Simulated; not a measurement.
# NiO2H2Si2S2Zr2, PBEsol: a self-consistent calculation at fixed positions

Program: an electronic-structure code (development build), plane waves with its own PAW datasets. The cell is a stack of two films. It was generated, and needn't be a real material.

## Input

Lengths are in Å, energies in eV and positions fractional. Keys for the starting density, mixing and convergence are left out.

```yaml
crystal:
  lattice:
    - [3.984956, 0.017875, 0.041749]
    - [-0.014633, -3.271554, 0.016426]
    - [0.109558, -0.052653, 10.537999]
  atoms:
    - { symbol: Ni, position: [0.570781, 0.817964, 0.132973], spin: 2.0 }
    - { symbol: O, position: [0.78689, 0.313701, 0.220128] }
    - { symbol: O, position: [0.360691, 0.321805, 0.046227] }
    - { symbol: H, position: [0.030286, 0.317166, 0.222378] }
    - { symbol: H, position: [0.116146, 0.321499, 0.041765] }
    - { symbol: Si, position: [0.76107, 0.11439, 0.621673] }
    - { symbol: Si, position: [0.263494, 0.607879, 0.619667] }
    - { symbol: S, position: [0.266125, 0.112975, 0.357658] }
    - { symbol: S, position: [0.765152, 0.606458, 0.887591] }
    - { symbol: Zr, position: [0.258509, 0.10293, 0.811026] }
    - { symbol: Zr, position: [0.764634, 0.605974, 0.432948] }
kpoints:
  mp_grid: { grid: [5, 6, 2], shift: [0.5, 0.0, 0.5] }
magnetization:
  spin_polarized: true
scf:
  occupations: { method: gaussian, width: 0.2452 }
hamiltonian:
  pseudopotentials: { kind: paw }
  xc: pbesol
basis:
  ecutwfc: 420
```

## Result

- Free energy: -18231.8195 eV per cell, -1657.4381 eV per atom (its zero depends on the PAW datasets)
- Energy extrapolated to zero smearing: -18231.7699 eV per cell
- Valence electrons: 76
- k-points at the start of the run: 30
- Spin: collinear
- Total spin moment of the cell: about 1.6 μB

Electrons near each atom are the smooth valence density's integral over a sphere (radii in Å: Ni 1.38, O 0.95, H 0.66, Si 1.40, S 1.32, Zr 1.40). The spheres may overlap, only waves up to 11 Å⁻¹ are summed, and the values aren't ionic charges. The spin moments are the program's own, from other spheres that don't overlap.

| Atom | Electrons | Spin moment, μB |
|---|---|---|
| Ni 1 | 17.45 | 1.20 |
| O 2 | 5.83 | 0.04 |
| O 3 | 5.80 | 0.04 |
| H 4 | 1.09 | 0.00 |
| H 5 | 1.04 | 0.00 |
| Si 6 | 3.68 | 0.01 |
| Si 7 | 3.67 | 0.00 |
| S 8 | 5.44 | 0.02 |
| S 9 | 5.38 | 0.04 |
| Zr 10 | 10.20 | 0.01 |
| Zr 11 | 10.22 | 0.01 |

Long-wave Fourier components of the smooth valence density, as its integral over the cell times exp(-iG·r), in electrons:

| h k l | d, Å | Re | Im |
|---|---|---|---|
| 0 0 1 | 10.536 | 8.98 | -11.5 |
| 0 0 2 | 5.268 | -2.67 | -4.87 |
| 1 0 0 | 3.984 | -14.3 | 6.94 |
| 1 0 1 | 3.753 | 1.44 | 5.29 |
| 1 0 -1 | 3.701 | -24.3 | -12.2 |
| 0 0 3 | 3.512 | -16.3 | -13.9 |
| 0 1 0 | 3.271 | 1.44 | 3.17 |
| 1 0 2 | 3.210 | 3.41 | 15.7 |
| 1 0 -2 | 3.146 | -6.65 | -11.5 |
| 0 1 1 | 3.133 | 10.5 | 2.58 |
| 0 1 -1 | 3.115 | -1.23 | -0.99 |
| 0 1 2 | 2.792 | 0.59 | 0.61 |
| 0 1 -2 | 2.767 | -14.8 | 8.16 |
| 1 0 3 | 2.662 | 4.04 | 0.94 |

This state isn't known to be the ground state.
